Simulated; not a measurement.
# CrCo, PBE: a self-consistent calculation at fixed positions

Program: an electronic-structure code (development build), plane waves with its own PAW datasets. The cell is a known structure type with other elements put in, at an estimated volume. It was generated, and needn't be a real material.

## Input

Lengths are in Å, energies in eV and positions fractional. Keys for the starting density, mixing and convergence are left out.

```yaml
crystal:
  lattice:
    - [2.55571255, 0.0, 0.0]
    - [0.0, 2.55571255, 0.0]
    - [0.0, 0.0, 3.61432335]
  atoms:
    - { symbol: Cr, position: [0.0, 0.0, 0.0], spin: 2.78, spin_axis: [0.0, 0.0, 1.0] }
    - { symbol: Co, position: [0.5, 0.5, 0.5], spin: 2.78, spin_axis: [1.0, 0.0, 0.0] }
kpoints:
  mp_grid: { grid: [7, 7, 5], shift: [0.5, 0.5, 0.5] }
magnetization:
  noncollinear: true
  spin_orbit: false
scf:
  occupations: { method: gaussian, width: 0.1734 }
hamiltonian:
  pseudopotentials: { kind: paw }
  xc: pbe
basis:
  ecutwfc: 420
```

## Result

The moments were held by a constraint that the input above leaves out: spin_locking {"lock_directions": true}.

- Free energy: -8503.7178 eV per cell, -4251.8589 eV per atom (its zero depends on the PAW datasets)
- Energy extrapolated to zero smearing: -8503.6999 eV per cell
- Valence electrons: 31
- k-points at the start of the run: 30
- Spin: spinor wavefunctions, with every site's spin moment under 0.01 μB

Electrons near each atom are the smooth valence density's integral over a sphere (radii in Å: Cr 1.40, Co 1.39). The spheres may overlap, only waves up to 11 Å⁻¹ are summed, and the values aren't ionic charges.

| Atom | Electrons |
|---|---|
| Cr 1 | 13.79 |
| Co 2 | 17.03 |

Long-wave Fourier components of the smooth valence density, as the integral over the cell of the density times exp(-iG·r), in electrons:

| h k l | d, Å | Re | Im |
|---|---|---|---|
| 0 0 1 | 3.614 | -3.23 | 0.00 |
| 0 1 0 | 2.556 | -3.19 | 0.00 |
| 1 0 0 | 2.556 | -3.19 | 0.00 |
| 0 1 1 | 2.087 | 16.7 | 0.00 |
| 0 1 -1 | 2.087 | 16.7 | 0.00 |
| 1 0 1 | 2.087 | 16.7 | 0.00 |
| 1 0 -1 | 2.087 | 16.7 | 0.00 |
| 0 0 2 | 1.807 | 14.5 | 0.00 |
| 1 1 0 | 1.807 | 14.4 | 0.00 |
| 1 -1 0 | 1.807 | 14.4 | 0.00 |
| 1 1 1 | 1.616 | -2.73 | 0.00 |
| 1 1 -1 | 1.616 | -2.73 | 0.00 |
| 1 -1 1 | 1.616 | -2.73 | 0.00 |
| 1 -1 -1 | 1.616 | -2.73 | 0.00 |
